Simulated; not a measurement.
# B2, PBE: a self-consistent calculation at fixed positions

Program: an electronic-structure code (development build), plane waves with its own PAW datasets. The system is an isolated atom, molecule or cluster in a periodic box.

## Input

Lengths are in Å, energies in eV and positions fractional. Keys for the starting density, mixing and convergence are left out.

```yaml
crystal:
  lattice:
    - [8.668036, 0.0, 0.0]
    - [0.0, 7.896526, 0.0]
    - [0.0, 0.0, 8.80964]
  atoms:
    - { symbol: B, position: [0.015654, 0.282662, 0.372536] }
    - { symbol: B, position: [0.778932, 0.221486, 0.25838] }
kpoints:
  mp_grid: { grid: [1, 1, 1], shift: [0.0, 0.0, 0.0] }
magnetization:
  spin_polarized: false
scf:
  occupations: { method: fermi_dirac }
  lower_state_search: "off"
hamiltonian:
  pseudopotentials: { kind: paw }
  xc: pbe
basis:
  ecutwfc: 420
```

## Result

- Free energy: -301.0312 eV per cell, -150.5156 eV per atom (its zero depends on the PAW datasets)
- Energy extrapolated to zero smearing: -300.8721 eV per cell
- Valence electrons: 6
- k-points at the start of the run: 1
- Spin: not polarised

Electrons near each atom are the smooth valence density's integral over a sphere (radii in Å: B 1.15). The spheres may overlap, only waves up to 11 Å⁻¹ are summed, and the values aren't ionic charges.

| Atom | Electrons |
|---|---|
| B 1 | 1.94 |
| B 2 | 1.94 |

Long-wave Fourier components of the smooth valence density, as its integral over the cell times exp(-iG·r), in electrons:

| h k l | d, Å | Re | Im |
|---|---|---|---|
| 0 0 1 | 8.810 | -1.99 | -4.57 |
| 1 0 0 | 8.668 | 3.02 | 2.27 |
| 0 1 0 | 7.896 | -0.07 | -5.12 |
| 1 0 1 | 6.179 | 0.45 | -1.90 |
| 1 0 -1 | 6.179 | -3.84 | 2.17 |
| 0 1 1 | 5.880 | -3.58 | 1.62 |
| 0 1 -1 | 5.880 | 4.26 | 1.79 |
| 1 1 0 | 5.837 | 1.54 | -2.10 |
| 1 -1 0 | 5.837 | -2.39 | 3.09 |
| 1 1 1 | 4.866 | -0.94 | -0.21 |
| 1 1 -1 | 4.866 | 1.74 | 2.99 |
| 1 -1 1 | 4.866 | 2.37 | 0.60 |
| 1 -1 -1 | 4.866 | -1.99 | -3.63 |
| 0 0 2 | 4.405 | -1.95 | 2.10 |

This state isn't known to be the ground state.
